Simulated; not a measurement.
# Sr4Li4Sb4, a composed functional: a self-consistent calculation at fixed positions

Program: an electronic-structure code (development build), plane waves with its own PAW datasets. The cell matches entry 1528545 of the Crystallography Open Database, at 0.985 times its volume per atom.

## Input

Lengths are in Å, energies in eV and positions fractional. Keys for the starting density, mixing and convergence are left out.

```yaml
crystal:
  lattice:
    - [8.00215349, 0.0, 0.0]
    - [0.0, 4.7914829, 0.0]
    - [0.0, 0.0, 8.4111352]
  atoms:
    - { symbol: Sr, position: [0.0034, 0.25, 0.2909] }
    - { symbol: Sr, position: [0.4966, 0.75, 0.7909] }
    - { symbol: Sr, position: [0.5034, 0.25, 0.2091] }
    - { symbol: Sr, position: [0.9966, 0.75, 0.7091] }
    - { symbol: Li, position: [0.339, 0.75, 0.4243] }
    - { symbol: Li, position: [0.161, 0.25, 0.9243] }
    - { symbol: Li, position: [0.839, 0.75, 0.0757] }
    - { symbol: Li, position: [0.661, 0.25, 0.5757] }
    - { symbol: Sb, position: [0.2752, 0.25, 0.5927] }
    - { symbol: Sb, position: [0.2248, 0.75, 0.0927] }
    - { symbol: Sb, position: [0.7752, 0.25, 0.9073] }
    - { symbol: Sb, position: [0.7248, 0.75, 0.4073] }
kpoints:
  mp_grid: { grid: [3, 4, 2], shift: [0.5, 0.5, 0.5] }
magnetization:
  spin_polarized: false
scf:
  occupations: { method: cold, width: 0.0642 }
hamiltonian:
  pseudopotentials: { kind: paw }
  xc:
    exchange: { pbe: { weight: 1.0, kappa: 1.175, mu: 0.256 } }
    correlation: { lda: 1.0 }
basis:
  ecutwfc: 420
```

## Result

- Free energy: -41626.6749 eV per cell, -3468.8896 eV per atom (its zero depends on the PAW datasets)
- Energy extrapolated to zero smearing: -41626.6749 eV per cell
- Valence electrons: 112
- k-points at the start of the run: 4
- Spin: not polarised

Electrons near each atom are the smooth valence density's integral over a sphere (radii in Å: Sr 1.40, Li 1.40, Sb 1.40). The spheres may overlap, only waves up to 11 Å⁻¹ are summed, and the values aren't ionic charges.

| Atom | Electrons |
|---|---|
| Sr 1 | 8.04 |
| Sr 2 | 8.04 |
| Sr 3 | 8.04 |
| Sr 4 | 8.04 |
| Li 5 | 2.65 |
| Li 6 | 2.65 |
| Li 7 | 2.65 |
| Li 8 | 2.65 |
| Sb 9 | 13.31 |
| Sb 10 | 13.31 |
| Sb 11 | 13.31 |
| Sb 12 | 13.31 |

Long-wave Fourier components of the smooth valence density, as the integral over the cell of the density times exp(-iG·r), in electrons:

| h k l | d, Å | Re | Im |
|---|---|---|---|
| 1 0 1 | 5.798 | 3.73 | 0.00 |
| 1 0 -1 | 5.798 | 3.73 | 0.00 |
| 0 0 2 | 4.206 | 0.92 | 0.00 |
| 0 1 1 | 4.163 | 4.54 | 0.00 |
| 0 1 -1 | 4.163 | -4.54 | 0.00 |
| 2 0 0 | 4.001 | -21.4 | 0.00 |
| 1 0 2 | 3.723 | -32.5 | 0.00 |
| 1 0 -2 | 3.723 | 32.5 | 0.00 |
| 1 1 1 | 3.693 | 28.6 | 0.00 |
| 1 1 -1 | 3.693 | 28.6 | 0.00 |
| 1 -1 1 | 3.693 | -28.6 | 0.00 |
| 1 -1 -1 | 3.693 | -28.6 | 0.00 |
| 2 0 1 | 3.613 | -4.68 | 0.00 |
| 2 0 -1 | 3.613 | 4.68 | 0.00 |

This state isn't known to be the ground state.
